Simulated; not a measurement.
# Br8Pa2, r2SCAN: a self-consistent calculation at fixed positions

Program: an electronic-structure code (development build), plane waves with its own PAW datasets. The cell is strained, with displaced atoms. It was generated, and needn't be a real material.

## Input

Lengths are in Å, energies in eV and positions fractional. Keys for the starting density, mixing and convergence are left out.

```yaml
crystal:
  lattice:
    - [-4.399013, 4.330612, 3.88191]
    - [4.418682, -4.382678, 3.961462]
    - [4.468078, 4.451743, -3.939649]
  atoms:
    - { symbol: Br, position: [0.358005, 0.812261, 0.54405] }
    - { symbol: Br, position: [0.830078, 0.768428, 0.483489] }
    - { symbol: Br, position: [0.749488, 0.814185, 0.948395] }
    - { symbol: Br, position: [0.788366, 0.339081, 0.050803] }
    - { symbol: Br, position: [0.633302, 0.214622, 0.437948] }
    - { symbol: Br, position: [0.191937, 0.646722, 0.946404] }
    - { symbol: Br, position: [0.231423, 0.179241, 0.043726] }
    - { symbol: Br, position: [0.233551, 0.268503, 0.551123] }
    - { symbol: Pa, position: [0.127375, 0.880036, 0.253846] }
    - { symbol: Pa, position: [0.845626, 0.118229, 0.740514] }
kpoints:
  mp_grid: { grid: [3, 3, 3], shift: [0.5, 0.5, 0.0] }
magnetization:
  spin_polarized: false
scf:
  occupations: { method: fermi_dirac }
  lower_state_search: "off"
hamiltonian:
  pseudopotentials: { kind: paw }
  xc: r2scan
basis:
  ecutwfc: 500
```

## Result

- Free energy: -49673.3811 eV per cell, -4967.3381 eV per atom (its zero depends on the PAW datasets)
- Energy extrapolated to zero smearing: -49673.1310 eV per cell
- Valence electrons: 82
- k-points at the start of the run: 14
- Spin: not polarised

Electrons near each atom are the smooth valence density's integral over a sphere (radii in Å: Br 1.40, Pa 1.40). The spheres may overlap, only waves up to 11 Å⁻¹ are summed, and the values aren't ionic charges.

| Atom | Electrons |
|---|---|
| Br 1 | 6.26 |
| Br 2 | 6.20 |
| Br 3 | 6.19 |
| Br 4 | 6.18 |
| Br 5 | 6.18 |
| Br 6 | 6.17 |
| Br 7 | 6.18 |
| Br 8 | 6.17 |
| Pa 9 | 9.70 |
| Pa 10 | 9.68 |

Long-wave Fourier components of the smooth valence density, as its integral over the cell times exp(-iG·r), in electrons:

| h k l | d, Å | Re | Im |
|---|---|---|---|
| 0 0 1 | 6.295 | -0.91 | 0.94 |
| 1 -1 0 | 6.197 | -0.99 | -1.96 |
| 0 1 0 | 5.895 | 15.5 | -0.47 |
| 0 1 -1 | 5.888 | -11.1 | 0.05 |
| 1 0 -1 | 5.865 | 16.3 | 1.43 |
| 1 0 0 | 5.811 | 11.8 | 0.36 |
| 1 -1 -1 | 4.443 | 18.0 | 1.35 |
| 1 -1 1 | 4.391 | -19.1 | 1.71 |
| 1 1 -1 | 3.921 | 3.09 | -0.31 |
| 1 0 -2 | 3.558 | -1.73 | -0.39 |
| 0 1 1 | 3.554 | -0.24 | -0.27 |
| 0 1 -2 | 3.550 | -0.87 | 0.85 |
| 1 -2 0 | 3.535 | 0.92 | -0.67 |
| 1 0 1 | 3.522 | -1.27 | -0.04 |

This state isn't known to be the ground state.
